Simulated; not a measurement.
# MnKF3, r2SCAN: a self-consistent calculation at fixed positions

Program: an electronic-structure code (development build), plane waves with its own PAW datasets. The cell is a known structure type with other elements put in, at an estimated volume. It was generated, and needn't be a real material.

## Input

Lengths are in Å, energies in eV and positions fractional. Keys for the starting density, mixing and convergence are left out.

```yaml
crystal:
  lattice:
    - [4.141256, 0.0, 0.0]
    - [0.0, 4.141256, 0.0]
    - [0.0, 0.0, 4.141256]
  atoms:
    - { symbol: Mn, position: [0.0, 0.0, 0.0] }
    - { symbol: K, position: [0.5, 0.5, 0.5] }
    - { symbol: F, position: [0.5, 0.0, 0.0] }
    - { symbol: F, position: [0.0, 0.5, 0.0] }
    - { symbol: F, position: [0.0, 0.0, 0.5] }
kpoints:
  mp_grid: { grid: [4, 4, 4], shift: [0.5, 0.5, 0.5] }
magnetization:
  spin_polarized: false
scf:
  occupations: { method: fermi_dirac }
  lower_state_search: "off"
hamiltonian:
  pseudopotentials: { kind: paw }
  xc: r2scan
basis:
  ecutwfc: 500
```

## Result

- Free energy: -7878.4982 eV per cell, -1575.6996 eV per atom (its zero depends on the PAW datasets)
- Energy extrapolated to zero smearing: -7878.4024 eV per cell
- Valence electrons: 45
- k-points at the start of the run: 4
- Spin: not polarised

Electrons near each atom are the smooth valence density's integral over a sphere (radii in Å: Mn 1.40, K 1.40, F 0.96). The spheres may overlap, only waves up to 11 Å⁻¹ are summed, and the values aren't ionic charges.

| Atom | Electrons |
|---|---|
| Mn 1 | 14.41 |
| K 2 | 7.82 |
| F 3 | 6.73 |
| F 4 | 6.73 |
| F 5 | 6.73 |

Long-wave Fourier components of the smooth valence density, as its integral over the cell times exp(-iG·r), in electrons:

| h k l | d, Å | Re | Im |
|---|---|---|---|
| 0 0 1 | 4.141 | 11.9 | 0.00 |
| 0 1 0 | 4.141 | 11.9 | 0.00 |
| 1 0 0 | 4.141 | 11.9 | 0.00 |
| 0 1 1 | 2.928 | 9.68 | 0.00 |
| 0 1 -1 | 2.928 | 9.68 | 0.00 |
| 1 0 1 | 2.928 | 9.68 | 0.00 |
| 1 0 -1 | 2.928 | 9.68 | 0.00 |
| 1 1 0 | 2.928 | 9.68 | 0.00 |
| 1 -1 0 | 2.928 | 9.68 | 0.00 |
| 1 1 1 | 2.391 | -9.23 | 0.00 |
| 1 1 -1 | 2.391 | -9.23 | 0.00 |
| 1 -1 1 | 2.391 | -9.23 | 0.00 |
| 1 -1 -1 | 2.391 | -9.23 | 0.00 |
| 0 0 2 | 2.071 | 23.4 | 0.00 |

This state isn't known to be the ground state.
